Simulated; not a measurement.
# B2Se6Yb2, a composed functional: a self-consistent calculation at fixed positions

Program: an electronic-structure code (development build), plane waves with its own PAW datasets. The cell is a known structure type with other elements put in, at an estimated volume. It was generated, and needn't be a real material.

## Input

Lengths are in Å, energies in eV and positions fractional. Keys for the starting density, mixing and convergence are left out.

```yaml
crystal:
  lattice:
    - [3.773297, 0.0, 0.0]
    - [1.886648, -6.082276, 0.0]
    - [0.0, 0.0, -9.227]
  atoms:
    - { symbol: B, position: [0.74759, 0.50482, 0.75] }
    - { symbol: B, position: [0.25241, 0.49518, 0.25] }
    - { symbol: Se, position: [0.0831, 0.8338, 0.75] }
    - { symbol: Se, position: [0.9169, 0.1662, 0.25] }
    - { symbol: Yb, position: [0.0, 0.0, 0.0] }
    - { symbol: Yb, position: [0.0, 0.0, 0.5] }
    - { symbol: Se, position: [0.35719, 0.28562, 0.9393] }
    - { symbol: Se, position: [0.64281, 0.71438, 0.4393] }
    - { symbol: Se, position: [0.64281, 0.71438, 0.0607] }
    - { symbol: Se, position: [0.35719, 0.28562, 0.5607] }
kpoints:
  mp_grid: { grid: [5, 3, 2], shift: [0.5, 0.0, 0.5] }
magnetization:
  spin_polarized: false
scf:
  occupations: { method: gaussian, width: 0.0842 }
  lower_state_search: "off"
hamiltonian:
  pseudopotentials: { kind: paw }
  xc: { exchange: slater, correlation: lda }
basis:
  ecutwfc: 420
```

## Result

- Free energy: -59716.6685 eV per cell, -5971.6669 eV per atom (its zero depends on the PAW datasets)
- Energy extrapolated to zero smearing: -59716.6423 eV per cell
- Valence electrons: 150
- k-points at the start of the run: 8
- Spin: not polarised

Electrons near each atom are the smooth valence density's integral over a sphere (radii in Å: B 1.15, Se 1.40, Yb 1.40). The spheres may overlap, only waves up to 11 Å⁻¹ are summed, and the values aren't ionic charges.

| Atom | Electrons |
|---|---|
| B 1 | 1.91 |
| B 2 | 1.91 |
| Se 3 | 15.04 |
| Se 4 | 15.04 |
| Yb 5 | 22.51 |
| Yb 6 | 22.51 |
| Se 7 | 14.93 |
| Se 8 | 14.93 |
| Se 9 | 14.93 |
| Se 10 | 14.93 |

Long-wave Fourier components of the smooth valence density, as its integral over the cell times exp(-iG·r), in electrons:

| h k l | d, Å | Re | Im |
|---|---|---|---|
| 0 1 0 | 6.082 | 39.9 | 0.00 |
| 0 1 1 | 5.078 | -3.93 | 0.00 |
| 0 1 -1 | 5.078 | 3.93 | 0.00 |
| 0 0 2 | 4.614 | 47.8 | 0.00 |
| 0 1 2 | 3.676 | 19.6 | 0.00 |
| 0 1 -2 | 3.676 | 19.6 | 0.00 |
| 1 0 0 | 3.604 | 26.9 | 0.00 |
| 1 1 0 | 3.604 | 26.9 | 0.00 |
| 1 1 1 | 3.357 | -22.4 | 0.00 |
| 1 1 -1 | 3.357 | 22.4 | 0.00 |
| 1 0 1 | 3.357 | 22.4 | 0.00 |
| 1 0 -1 | 3.357 | -22.4 | 0.00 |
| 0 2 0 | 3.041 | -14.9 | 0.00 |
| 0 2 1 | 2.888 | -25.1 | 0.00 |

This state isn't known to be the ground state.
